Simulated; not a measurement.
# PbTiO3, r2SCAN +U: a self-consistent calculation at fixed positions

Program: an electronic-structure code (development build), plane waves with its own PAW datasets. The cell is strained, with displaced atoms. It was generated, and needn't be a real material.

## Input

Lengths are in Å, energies in eV and positions fractional. Keys for the starting density, mixing and convergence are left out.

```yaml
crystal:
  lattice:
    - [3.930345, -0.033962, -0.017704]
    - [-0.033962, 3.91899, -0.069274]
    - [-0.017704, -0.069274, 3.832222]
  atoms:
    - { symbol: Pb, position: [0.964751, 0.984678, 0.007933] }
    - { symbol: Ti, position: [0.517531, 0.521132, 0.483744] }
    - { symbol: O, position: [0.020179, 0.494968, 0.497874] }
    - { symbol: O, position: [0.514403, 0.974321, 0.48599] }
    - { symbol: O, position: [0.504942, 0.516398, 0.013313] }
kpoints:
  mp_grid: { grid: [5, 5, 5], shift: [0.5, 0.0, 0.5] }
magnetization:
  spin_polarized: false
scf:
  occupations: { method: fermi_dirac }
hamiltonian:
  pseudopotentials: { kind: paw }
  xc: r2scan
  hubbard: { projectors: atomic, sites: [{ species: Ti, l: d, u_eff: 5.27 }] }
basis:
  ecutwfc: 500
```

## Result

- Free energy: -16129.3949 eV per cell, -3225.8790 eV per atom (its zero depends on the PAW datasets)
- Energy extrapolated to zero smearing: -16129.3949 eV per cell
- Valence electrons: 44
- k-points at the start of the run: 63
- Spin: not polarised

Electrons near each atom are the smooth valence density's integral over a sphere (radii in Å: Pb 1.40, Ti 1.40, O 0.95). The spheres may overlap, only waves up to 11 Å⁻¹ are summed, and the values aren't ionic charges.

| Atom | Electrons |
|---|---|
| Pb 1 | 11.83 |
| Ti 2 | 12.31 |
| O 3 | 5.77 |
| O 4 | 5.81 |
| O 5 | 5.82 |

Eigenvalues of the Hubbard occupation matrices (for one spin):

- Ti 2 3d: 0.28 0.28 0.29 0.49 0.51

Long-wave Fourier components of the smooth valence density, as the integral over the cell of the density times exp(-iG·r), in electrons:

| h k l | d, Å | Re | Im |
|---|---|---|---|
| 1 0 0 | 3.930 | -4.48 | 2.92 |
| 0 1 0 | 3.917 | -4.34 | 3.22 |
| 0 0 1 | 3.830 | -4.28 | -2.26 |
| 1 -1 0 | 2.799 | 9.44 | 3.12 |
| 0 1 -1 | 2.789 | 9.02 | -0.78 |
| 1 0 -1 | 2.756 | 8.73 | -0.01 |
| 1 1 0 | 2.750 | 8.60 | 0.00 |
| 1 0 1 | 2.730 | 9.02 | 2.06 |
| 0 1 1 | 2.691 | 9.11 | 0.03 |
| 1 -1 1 | 2.280 | 10.6 | -1.49 |
| 1 1 -1 | 2.268 | 10.5 | 3.16 |
| 1 -1 -1 | 2.240 | 10.0 | 0.08 |
| 1 1 1 | 2.201 | 9.86 | 1.60 |
| 2 0 0 | 1.965 | 17.2 | -0.73 |

This state isn't known to be the ground state.
